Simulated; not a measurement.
# F11Hf2VNa, a composed functional: a self-consistent calculation at fixed positions

Program: an electronic-structure code (development build), plane waves with its own PAW datasets. The cell is a slab in vacuum. It was generated, and needn't be a real material.

## Input

Lengths are in Å, energies in eV and positions fractional. Keys for the starting density, mixing and convergence are left out.

```yaml
crystal:
  lattice:
    - [5.685629, 0.0, 0.0]
    - [1.326845, -10.160533, 0.0]
    - [0.0, 0.0, 20.22779778]
  atoms:
    - { symbol: F, position: [0.136463, 0.596496, 0.55668078] }
    - { symbol: F, position: [0.365623, 0.920332, 0.50793566] }
    - { symbol: Hf, position: [0.902902, 0.611611, 0.492849] }
    - { symbol: Hf, position: [0.611323, 0.909574, 0.57978619] }
    - { symbol: V, position: [0.764073, 0.258782, 0.53114241] }
    - { symbol: F, position: [0.060849, 0.433864, 0.44281101] }
    - { symbol: F, position: [0.107588, 0.665788, 0.42021381] }
    - { symbol: F, position: [0.753562, 0.052932, 0.53947785] }
    - { symbol: F, position: [0.008653, 0.206208, 0.45921885] }
    - { symbol: F, position: [0.731635, 0.456715, 0.5288622] }
    - { symbol: F, position: [0.867831, 0.815904, 0.50583205] }
    - { symbol: F, position: [0.667768, 0.695161, 0.56781955] }
    - { symbol: Na, position: [0.064143, 0.936645, 0.44603982] }
    - { symbol: F, position: [0.505817, 0.253494, 0.46373606] }
    - { symbol: F, position: [0.619356, 0.627031, 0.4263674] }
kpoints:
  mp_grid: { grid: [3, 2, 1], shift: [0.0, 0.0, 0.0] }
magnetization:
  spin_polarized: false
scf:
  occupations: { method: fermi_dirac, width: 0.0317 }
  lower_state_search: "off"
hamiltonian:
  pseudopotentials: { kind: paw }
  xc: { exchange: r2scan, correlation: pbe }
efield:
  axis: 3
  dipole_correction: true
basis:
  ecutwfc: 500
```

## Result

- Free energy: -44781.7581 eV per cell, -2985.4505 eV per atom (its zero depends on the PAW datasets)
- Energy extrapolated to zero smearing: -44781.7200 eV per cell
- Valence electrons: 151
- k-points at the start of the run: 4
- Spin: not polarised

Electrons near each atom are the smooth valence density's integral over a sphere (radii in Å: F 0.96, Hf 1.40, V 1.40, Na 1.40). The spheres may overlap, only waves up to 11 Å⁻¹ are summed, and the values aren't ionic charges.

| Atom | Electrons |
|---|---|
| F 1 | 6.85 |
| F 2 | 6.74 |
| Hf 3 | 24.49 |
| Hf 4 | 23.82 |
| V 5 | 11.80 |
| F 6 | 6.67 |
| F 7 | 6.74 |
| F 8 | 6.80 |
| F 9 | 6.62 |
| F 10 | 6.76 |
| F 11 | 6.81 |
| F 12 | 6.77 |
| Na 13 | 8.28 |
| F 14 | 6.60 |
| F 15 | 6.72 |

Long-wave Fourier components of the smooth valence density, as its integral over the cell times exp(-iG·r), in electrons:

| h k l | d, Å | Re | Im |
|---|---|---|---|
| 0 0 1 | 20.228 | -142 | 6.97 |
| 0 1 0 | 10.161 | -3.80 | 30.9 |
| 0 0 2 | 10.114 | 117 | -11.6 |
| 0 1 1 | 9.079 | 0.04 | -16.0 |
| 0 1 -1 | 9.079 | 9.80 | -39.3 |
| 0 1 2 | 7.168 | 0.85 | -0.62 |
| 0 1 -2 | 7.168 | -16.2 | 38.6 |
| 0 0 3 | 6.743 | -82.6 | 12.7 |
| 1 0 0 | 5.638 | 16.3 | 46.3 |
| 0 1 3 | 5.618 | 0.61 | 14.2 |
| 0 1 -3 | 5.618 | 20.9 | -29.5 |
| 1 0 1 | 5.431 | -30.9 | -57.6 |
| 1 0 -1 | 5.431 | -3.83 | -29.9 |
| 1 1 0 | 5.225 | -33.3 | 4.52 |

This state isn't known to be the ground state.
